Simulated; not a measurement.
# AgLa, PBE: a self-consistent calculation at fixed positions

Program: an electronic-structure code (development build), plane waves with its own PAW datasets. The cell is a known structure type with other elements put in, then strained and with its atoms displaced. It was generated, and needn't be a real material.

## Input

Lengths are in Å, energies in eV and positions fractional. Keys for the starting density, mixing and convergence are left out.

```yaml
crystal:
  lattice:
    - [3.741171, -0.071699, 0.000794]
    - [-0.071699, 3.730735, 0.016518]
    - [0.000794, 0.016518, 3.75936]
  atoms:
    - { symbol: Ag, position: [0.987269, 0.070699, 0.967679] }
    - { symbol: La, position: [0.480846, 0.574602, 0.430323] }
kpoints:
  mp_grid: { grid: [5, 5, 5], shift: [0.5, 0.0, 0.5] }
magnetization:
  spin_polarized: false
scf:
  occupations: { method: fermi_dirac }
  lower_state_search: "off"
hamiltonian:
  pseudopotentials: { kind: paw }
  xc: pbe
basis:
  ecutwfc: 420
```

## Result

- Free energy: -13841.1333 eV per cell, -6920.5667 eV per atom (its zero depends on the PAW datasets)
- Energy extrapolated to zero smearing: -13841.0950 eV per cell
- Valence electrons: 30
- k-points at the start of the run: 63
- Spin: not polarised

Electrons near each atom are the smooth valence density's integral over a sphere (radii in Å: Ag 1.40, La 1.40). The spheres may overlap, only waves up to 11 Å⁻¹ are summed, and the values aren't ionic charges.

| Atom | Electrons |
|---|---|
| Ag 1 | 18.13 |
| La 2 | 8.23 |

Long-wave Fourier components of the smooth valence density, as its integral over the cell times exp(-iG·r), in electrons:

| h k l | d, Å | Re | Im |
|---|---|---|---|
| 0 0 1 | 3.759 | 9.24 | 0.58 |
| 1 0 0 | 3.739 | 9.01 | 0.50 |
| 0 1 0 | 3.729 | 8.20 | -3.76 |
| 1 -1 0 | 2.692 | 12.7 | 7.58 |
| 0 1 1 | 2.659 | 14.2 | -2.83 |
| 1 0 1 | 2.652 | 13.6 | 4.84 |
| 1 0 -1 | 2.650 | 14.3 | -2.37 |
| 0 1 -1 | 2.636 | 10.9 | -9.26 |
| 1 1 0 | 2.591 | 13.2 | -4.99 |
| 1 -1 -1 | 2.195 | 6.82 | 2.64 |
| 1 -1 1 | 2.183 | 5.88 | 4.43 |
| 1 1 1 | 2.140 | 7.03 | -1.62 |
| 1 1 -1 | 2.127 | 6.25 | -3.51 |
| 0 0 2 | 1.880 | 7.65 | 3.79 |

This state isn't known to be the ground state.
